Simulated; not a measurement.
# Mn2Pd4Sb2, PBE: a self-consistent calculation at fixed positions

Program: an electronic-structure code (development build), plane waves with its own PAW datasets. The cell is strained, with displaced atoms. It was generated, and needn't be a real material.

## Input

Lengths are in Å, energies in eV and positions fractional. Keys for the starting density, mixing and convergence are left out.

```yaml
crystal:
  lattice:
    - [-3.251831, 6.53443, 3.277313]
    - [3.283254, 0.025123, 3.25849]
    - [3.281483, 3.268594, 0.026895]
  atoms:
    - { symbol: Mn, position: [0.999465, 0.00795, 0.992331] }
    - { symbol: Mn, position: [0.487998, 0.512853, 0.999073] }
    - { symbol: Pd, position: [0.137032, 0.393649, 0.238786] }
    - { symbol: Pd, position: [0.622397, 0.873348, 0.254106] }
    - { symbol: Pd, position: [0.392267, 0.130444, 0.71963] }
    - { symbol: Pd, position: [0.87448, 0.615528, 0.741863] }
    - { symbol: Sb, position: [0.2388, 0.761739, 0.526576] }
    - { symbol: Sb, position: [0.748727, 0.265203, 0.507096] }
kpoints:
  mp_grid: { grid: [3, 5, 5], shift: [0.0, 0.0, 0.5] }
magnetization:
  spin_polarized: false
scf:
  occupations: { method: fermi_dirac }
  lower_state_search: "off"
hamiltonian:
  pseudopotentials: { kind: paw }
  xc: pbe
basis:
  ecutwfc: 420
```

## Result

- Free energy: -48656.1738 eV per cell, -6082.0217 eV per atom (its zero depends on the PAW datasets)
- Energy extrapolated to zero smearing: -48655.8537 eV per cell
- Valence electrons: 132
- k-points at the start of the run: 38
- Spin: not polarised

Electrons near each atom are the smooth valence density's integral over a sphere (radii in Å: Mn 1.40, Pd 1.40, Sb 1.40). The spheres may overlap, only waves up to 11 Å⁻¹ are summed, and the values aren't ionic charges.

| Atom | Electrons |
|---|---|
| Mn 1 | 14.12 |
| Mn 2 | 14.19 |
| Pd 3 | 17.34 |
| Pd 4 | 17.28 |
| Pd 5 | 17.32 |
| Pd 6 | 17.31 |
| Sb 7 | 13.10 |
| Sb 8 | 13.10 |

Long-wave Fourier components of the smooth valence density, as the integral over the cell of the density times exp(-iG·r), in electrons:

| h k l | d, Å | Re | Im |
|---|---|---|---|
| 1 0 0 | 7.537 | -1.48 | -0.64 |
| 0 1 1 | 3.959 | -1.22 | 1.77 |
| 1 0 1 | 3.924 | 0.96 | -0.15 |
| 0 1 0 | 3.915 | -2.29 | 0.78 |
| 1 1 1 | 3.793 | 6.68 | 3.18 |
| 2 0 0 | 3.768 | 3.81 | 0.06 |
| 1 -1 0 | 3.754 | 0.21 | -0.07 |
| 0 0 1 | 3.751 | 0.11 | 2.59 |
| 1 -1 -1 | 3.275 | -9.15 | 10.6 |
| 2 0 1 | 3.261 | -9.05 | 2.34 |
| 1 1 0 | 3.250 | -8.58 | 1.61 |
| 2 1 1 | 3.009 | 2.86 | -1.14 |
| 2 -1 0 | 2.989 | 1.02 | -1.48 |
| 1 0 -1 | 2.983 | 2.27 | -1.39 |

This state isn't known to be the ground state. Spin polarisation was switched off, and a magnetic state may lie much lower.
